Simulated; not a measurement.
# F6CaCoCs2, LDA: a self-consistent calculation at fixed positions

Program: an electronic-structure code (development build), plane waves with its own PAW datasets. The cell is a known structure type with other elements put in, at an estimated volume. It was generated, and needn't be a real material.

## Input

Lengths are in Å, energies in eV and positions fractional. Keys for the starting density, mixing and convergence are left out.

```yaml
crystal:
  lattice:
    - [0.0, 4.45188196, 4.45188196]
    - [4.45188196, 0.0, 4.45188196]
    - [4.45188196, 4.45188196, 0.0]
  atoms:
    - { symbol: F, position: [0.785, 0.215, 0.215], spin: 0.0 }
    - { symbol: F, position: [0.215, 0.785, 0.215], spin: 0.0 }
    - { symbol: F, position: [0.215, 0.785, 0.785], spin: 0.0 }
    - { symbol: F, position: [0.785, 0.215, 0.785], spin: 0.0 }
    - { symbol: F, position: [0.215, 0.215, 0.785], spin: 0.0 }
    - { symbol: F, position: [0.785, 0.785, 0.215], spin: 0.0 }
    - { symbol: Ca, position: [0.5, 0.5, 0.5], spin: 0.0 }
    - { symbol: Co, position: [0.0, 0.0, 0.0], spin: 3.0 }
    - { symbol: Cs, position: [0.25, 0.25, 0.25], spin: 0.0 }
    - { symbol: Cs, position: [0.75, 0.75, 0.75], spin: 0.0 }
kpoints:
  mp_grid: { grid: [4, 4, 4], shift: [0.0, 0.0, 0.0] }
magnetization:
  spin_polarized: true
scf:
  occupations: { method: fermi_dirac }
hamiltonian:
  pseudopotentials: { kind: paw }
  xc: lda
basis:
  ecutwfc: 420
```

## Result

- Free energy: -22617.4253 eV per cell, -2261.7425 eV per atom (its zero depends on the PAW datasets)
- Energy extrapolated to zero smearing: -22617.3318 eV per cell
- Valence electrons: 87
- k-points at the start of the run: 8
- Spin: collinear
- Total spin moment of the cell: about 3.0 μB

Electrons near each atom are the smooth valence density's integral over a sphere (radii in Å: F 0.96, Ca 1.40, Co 1.39, Cs 1.40). The spheres may overlap, only waves up to 11 Å⁻¹ are summed, and the values aren't ionic charges. The spin moments are the program's own, from other spheres that don't overlap.

| Atom | Electrons | Spin moment, μB |
|---|---|---|
| F 1 | 6.68 | 0.05 |
| F 2 | 6.68 | 0.05 |
| F 3 | 6.68 | 0.05 |
| F 4 | 6.68 | 0.05 |
| F 5 | 6.68 | 0.05 |
| F 6 | 6.68 | 0.05 |
| Ca 7 | 8.30 | 0.02 |
| Co 8 | 17.41 | 2.43 |
| Cs 9 | 6.67 | 0.00 |
| Cs 10 | 6.67 | 0.00 |

Long-wave Fourier components of the smooth valence density, as its integral over the cell times exp(-iG·r), in electrons:

| h k l | d, Å | Re | Im |
|---|---|---|---|
| 0 0 1 | 5.141 | 15.9 | 0.00 |
| 0 1 0 | 5.141 | 15.9 | 0.00 |
| 1 0 0 | 5.141 | 15.9 | 0.00 |
| 1 1 1 | 5.141 | 15.9 | 0.00 |
| 0 1 1 | 4.452 | 25.0 | 0.00 |
| 1 0 1 | 4.452 | 25.0 | 0.00 |
| 1 1 0 | 4.452 | 25.0 | 0.00 |
| 0 1 -1 | 3.148 | 15.9 | 0.00 |
| 1 0 -1 | 3.148 | 15.9 | 0.00 |
| 1 1 2 | 3.148 | 15.9 | 0.00 |
| 1 -1 0 | 3.148 | 15.9 | 0.00 |
| 1 2 1 | 3.148 | 15.9 | 0.00 |
| 2 1 1 | 3.148 | 15.9 | 0.00 |
| 1 1 -1 | 2.685 | 4.83 | 0.00 |

This state isn't known to be the ground state.
